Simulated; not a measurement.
# AuZn2Cu, r2SCAN with spin-orbit coupling: a self-consistent calculation at fixed positions

Program: an electronic-structure code (development build), plane waves with its own PAW datasets. The cell is strained, with displaced atoms. It was generated, and needn't be a real material.

## Input

Lengths are in Å, energies in eV and positions fractional. Keys for the starting density, mixing and convergence are left out.

```yaml
crystal:
  lattice:
    - [0.051648, 3.021383, 2.962531]
    - [3.169586, -0.060106, 3.074285]
    - [3.043345, 3.006895, 0.066136]
  atoms:
    - { symbol: Au, position: [0.01379, 0.035893, 0.995503] }
    - { symbol: Zn, position: [0.204632, 0.19249, 0.316446] }
    - { symbol: Zn, position: [0.768828, 0.767663, 0.716486] }
    - { symbol: Cu, position: [0.507411, 0.477208, 0.514021], spin: 1, spin_axis: [0.71127, 0.70275, 0.01546] }
kpoints:
  mp_grid: { grid: [5, 5, 5], shift: [0.5, 0.0, 0.5] }
magnetization:
  noncollinear: true
  spin_orbit: true
scf:
  occupations: { method: fermi_dirac }
hamiltonian:
  pseudopotentials: { kind: paw_fr }
  xc: r2scan
basis:
  ecutwfc: 500
```

## Result

- Free energy: -26415.0321 eV per cell, -6603.7580 eV per atom (its zero depends on the PAW datasets)
- Energy extrapolated to zero smearing: -26415.0209 eV per cell
- Valence electrons: 62
- k-points at the start of the run: 125
- Spin: spinor wavefunctions, with every site's spin moment under 0.01 μB

Electrons near each atom are the smooth valence density's integral over a sphere (radii in Å: Au 1.40, Zn 1.40, Cu 1.40). The spheres may overlap, only waves up to 11 Å⁻¹ are summed, and the values aren't ionic charges.

| Atom | Electrons |
|---|---|
| Au 1 | 18.17 |
| Zn 2 | 11.71 |
| Zn 3 | 11.59 |
| Cu 4 | 18.62 |

Long-wave Fourier components of the smooth valence density, as the integral over the cell of the density times exp(-iG·r), in electrons:

| h k l | d, Å | Re | Im |
|---|---|---|---|
| 0 1 0 | 3.620 | 1.92 | -4.72 |
| 1 1 1 | 3.527 | -5.08 | -4.10 |
| 1 0 0 | 3.446 | 1.23 | -0.11 |
| 0 0 1 | 3.426 | -7.91 | 2.31 |
| 0 1 1 | 3.076 | 9.42 | -1.91 |
| 1 0 1 | 3.043 | 9.48 | -2.34 |
| 1 1 0 | 2.981 | 10.7 | -5.37 |
| 1 2 1 | 2.206 | 31.8 | 0.82 |
| 1 -1 0 | 2.189 | 33.6 | -1.76 |
| 0 1 -1 | 2.145 | 30.4 | 3.40 |
| 1 1 2 | 2.138 | 32.7 | -2.90 |
| 2 1 1 | 2.115 | 31.4 | -0.86 |
| 1 0 -1 | 2.081 | 30.4 | 1.75 |
| 0 2 1 | 1.894 | -6.81 | -5.05 |

This state isn't known to be the ground state.
